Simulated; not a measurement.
# Zn2Te2N4H8Mn4Sb4S8Br4, r2SCAN: a self-consistent calculation at fixed positions

Program: an electronic-structure code (development build), plane waves with its own PAW datasets. The cell is a stack of two films. It was generated, and needn't be a real material.

## Input

Lengths are in Å, energies in eV and positions fractional. Keys for the starting density, mixing and convergence are left out.

```yaml
crystal:
  lattice:
    - [4.07923, -0.000418, 0.043431]
    - [-1.54489, -6.762199, 0.082521]
    - [0.274531, -0.372777, 25.431895]
  atoms:
    - { symbol: Zn, position: [0.937089, 0.942959, 0.159052] }
    - { symbol: Zn, position: [0.4384, 0.844555, 0.010531] }
    - { symbol: Te, position: [0.980898, 0.022912, 0.270357] }
    - { symbol: Te, position: [0.403124, 0.764711, 0.119938] }
    - { symbol: "N", position: [0.998131, 0.222793, 0.122737] }
    - { symbol: "N", position: [0.368376, 0.555018, 0.275777] }
    - { symbol: H, position: [0.015734, 0.199178, 0.080982] }
    - { symbol: H, position: [0.35205, 0.580938, 0.233043] }
    - { symbol: H, position: [0.256555, 0.262887, 0.134996] }
    - { symbol: H, position: [0.140359, 0.508706, 0.278238] }
    - { symbol: "N", position: [0.805757, 0.312585, 0.143625] }
    - { symbol: "N", position: [0.594865, 0.47044, 0.293523] }
    - { symbol: H, position: [0.79036, 0.319052, 0.186616] }
    - { symbol: H, position: [0.565934, 0.47919, 0.035262] }
    - { symbol: H, position: [0.952846, 0.430884, 0.134672] }
    - { symbol: H, position: [0.413466, 0.325874, 0.291285] }
    - { symbol: Mn, position: [0.225951, 0.670503, 0.522316] }
    - { symbol: Mn, position: [0.256251, 0.709859, 0.851218] }
    - { symbol: Sb, position: [0.516137, 0.279489, 0.620808] }
    - { symbol: Sb, position: [0.536165, 0.296743, 0.958715] }
    - { symbol: Sb, position: [0.936859, 0.085296, 0.415629] }
    - { symbol: Sb, position: [0.938139, 0.110607, 0.75051] }
    - { symbol: S, position: [0.177186, 0.542721, 0.601604] }
    - { symbol: S, position: [0.150063, 0.556462, 0.940358] }
    - { symbol: S, position: [0.295819, 0.821739, 0.435295] }
    - { symbol: S, position: [0.303895, 0.834355, 0.770789] }
    - { symbol: Br, position: [0.598751, 0.410582, 0.495217] }
    - { symbol: Br, position: [0.633962, 0.451988, 0.837561] }
    - { symbol: Br, position: [0.855155, 0.935763, 0.544274] }
    - { symbol: Br, position: [0.874691, 0.984036, 0.87757] }
    - { symbol: S, position: [0.561801, 0.394289, 0.366503] }
    - { symbol: S, position: [0.607057, 0.423511, 0.702556] }
    - { symbol: S, position: [0.854123, 0.943283, 0.333914] }
    - { symbol: S, position: [0.875657, 0.962203, 0.665401] }
    - { symbol: Mn, position: [0.214865, 0.668334, 0.356654] }
    - { symbol: Mn, position: [0.228343, 0.677387, 0.685813] }
kpoints:
  mp_grid: { grid: [5, 3, 1], shift: [0.5, 0.5, 0.5] }
magnetization:
  spin_polarized: false
scf:
  occupations: { method: fermi_dirac }
  lower_state_search: "off"
hamiltonian:
  pseudopotentials: { kind: paw }
  xc: r2scan
basis:
  ecutwfc: 500
```

## Result

- Free energy: -82321.2728 eV per cell, -2286.7020 eV per atom (its zero depends on the PAW datasets)
- Energy extrapolated to zero smearing: -82320.8847 eV per cell
- Valence electrons: 280
- k-points at the start of the run: 8
- Spin: not polarised

Electrons near each atom are the smooth valence density's integral over a sphere (radii in Å: Zn 1.40, Te 1.40, N 1.02, H 0.66, Mn 1.40, Sb 1.40, S 1.32, Br 1.40). The spheres may overlap, only waves up to 11 Å⁻¹ are summed, and the values aren't ionic charges.

| Atom | Electrons |
|---|---|
| Zn 1 | 11.30 |
| Zn 2 | 10.81 |
| Te 3 | 15.13 |
| Te 4 | 14.19 |
| N 5 | 5.94 |
| N 6 | 5.89 |
| H 7 | 0.83 |
| H 8 | 0.81 |
| H 9 | 0.87 |
| H 10 | 1.20 |
| N 11 | 6.03 |
| N 12 | 5.52 |
| H 13 | 0.83 |
| H 14 | 0.52 |
| H 15 | 1.21 |
| H 16 | 0.85 |
| Mn 17 | 14.29 |
| Mn 18 | 14.23 |
| Sb 19 | 12.97 |
| Sb 20 | 12.77 |
| Sb 21 | 12.97 |
| Sb 22 | 12.88 |
| S 23 | 5.47 |
| S 24 | 5.20 |
| S 25 | 5.35 |
| S 26 | 5.37 |
| Br 27 | 6.05 |
| Br 28 | 6.06 |
| Br 29 | 6.06 |
| Br 30 | 6.04 |
| S 31 | 5.29 |
| S 32 | 5.36 |
| S 33 | 6.89 |
| S 34 | 5.27 |
| Mn 35 | 14.14 |
| Mn 36 | 14.11 |

Long-wave Fourier components of the smooth valence density, as its integral over the cell times exp(-iG·r), in electrons:

| h k l | d, Å | Re | Im |
|---|---|---|---|
| 0 0 1 | 25.419 | -15.2 | -0.06 |
| 0 0 2 | 12.710 | -14.1 | 2.58 |
| 0 0 3 | 8.473 | 10.6 | -4.83 |
| 0 1 0 | 6.760 | 7.21 | 30.5 |
| 0 1 1 | 6.581 | 11.2 | -17.3 |
| 0 1 -1 | 6.486 | 5.55 | 15.9 |
| 0 0 4 | 6.355 | -22.3 | 3.31 |
| 0 1 2 | 6.042 | -17.9 | -1.62 |
| 0 1 -2 | 5.897 | -7.71 | 5.06 |
| 0 1 3 | 5.362 | 0.75 | -35.8 |
| 0 1 -3 | 5.210 | -20.5 | 7.03 |
| 0 0 5 | 5.084 | -20.9 | 23.2 |
| 0 1 4 | 4.699 | 29.6 | 2.14 |
| 0 1 -4 | 4.564 | -11.5 | -15.9 |

This state isn't known to be the ground state.
